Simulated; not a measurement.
# Sc2Cd6, a composed functional: a self-consistent calculation at fixed positions

Program: an electronic-structure code (development build), plane waves with its own PAW datasets. The cell is a known structure type with other elements put in, at an estimated volume, with no exact symmetry. It was generated, and needn't be a real material.

## Input

Lengths are in Å, energies in eV and positions fractional. Keys for the starting density, mixing and convergence are left out.

```yaml
crystal:
  lattice:
    - [3.20095506, 5.45709868, 0.13523672]
    - [-3.23575884, 5.47719333, 0.05937074]
    - [0.05816422, 0.08614009, 4.71028849]
  atoms:
    - { symbol: Sc, position: [0.32545, 0.327663, 0.233033] }
    - { symbol: Sc, position: [0.66114, 0.676497, 0.724991] }
    - { symbol: Cd, position: [0.826748, 0.850185, 0.261549] }
    - { symbol: Cd, position: [0.182519, 0.651703, 0.750154] }
    - { symbol: Cd, position: [0.338529, 0.820663, 0.263032] }
    - { symbol: Cd, position: [0.165007, 0.16451, 0.719485] }
    - { symbol: Cd, position: [0.844934, 0.320808, 0.239151] }
    - { symbol: Cd, position: [0.654599, 0.16177, 0.749555] }
kpoints:
  mp_grid: { grid: [3, 3, 4], shift: [0.5, 0.0, 0.5] }
magnetization:
  spin_polarized: false
scf:
  occupations: { method: fermi_dirac }
  lower_state_search: "off"
hamiltonian:
  pseudopotentials: { kind: paw }
  xc: { exchange: r2scan, correlation: pbe }
basis:
  ecutwfc: 500
```

## Result

- Free energy: -53889.3931 eV per cell, -6736.1741 eV per atom (its zero depends on the PAW datasets)
- Energy extrapolated to zero smearing: -53889.3110 eV per cell
- Valence electrons: 142
- k-points at the start of the run: 18
- Spin: not polarised

Electrons near each atom are the smooth valence density's integral over a sphere (radii in Å: Sc 1.40, Cd 1.40). The spheres may overlap, only waves up to 11 Å⁻¹ are summed, and the values aren't ionic charges.

| Atom | Electrons |
|---|---|
| Sc 1 | 9.46 |
| Sc 2 | 9.43 |
| Cd 3 | 18.84 |
| Cd 4 | 18.84 |
| Cd 5 | 18.86 |
| Cd 6 | 18.85 |
| Cd 7 | 18.82 |
| Cd 8 | 18.86 |

Long-wave Fourier components of the smooth valence density, as its integral over the cell times exp(-iG·r), in electrons:

| h k l | d, Å | Re | Im |
|---|---|---|---|
| 0 1 0 | 5.562 | 10.1 | -1.39 |
| 1 0 0 | 5.528 | 6.06 | -1.83 |
| 1 1 0 | 5.464 | 8.21 | 1.32 |
| 0 0 1 | 4.707 | -5.10 | -0.24 |
| 1 0 1 | 3.655 | 14.1 | -1.08 |
| 1 1 1 | 3.632 | -12.1 | 1.26 |
| 0 1 -1 | 3.598 | -15.5 | -0.28 |
| 0 1 1 | 3.588 | 9.61 | -3.96 |
| 1 0 -1 | 3.517 | -14.9 | 4.38 |
| 1 1 -1 | 3.504 | 15.6 | 5.22 |
| 1 -1 0 | 3.218 | -14.7 | 8.56 |
| 1 2 0 | 3.180 | -14.9 | 3.32 |
| 2 1 0 | 3.161 | -14.9 | -4.36 |
| 0 2 0 | 2.781 | -42.7 | -2.55 |

This state isn't known to be the ground state.
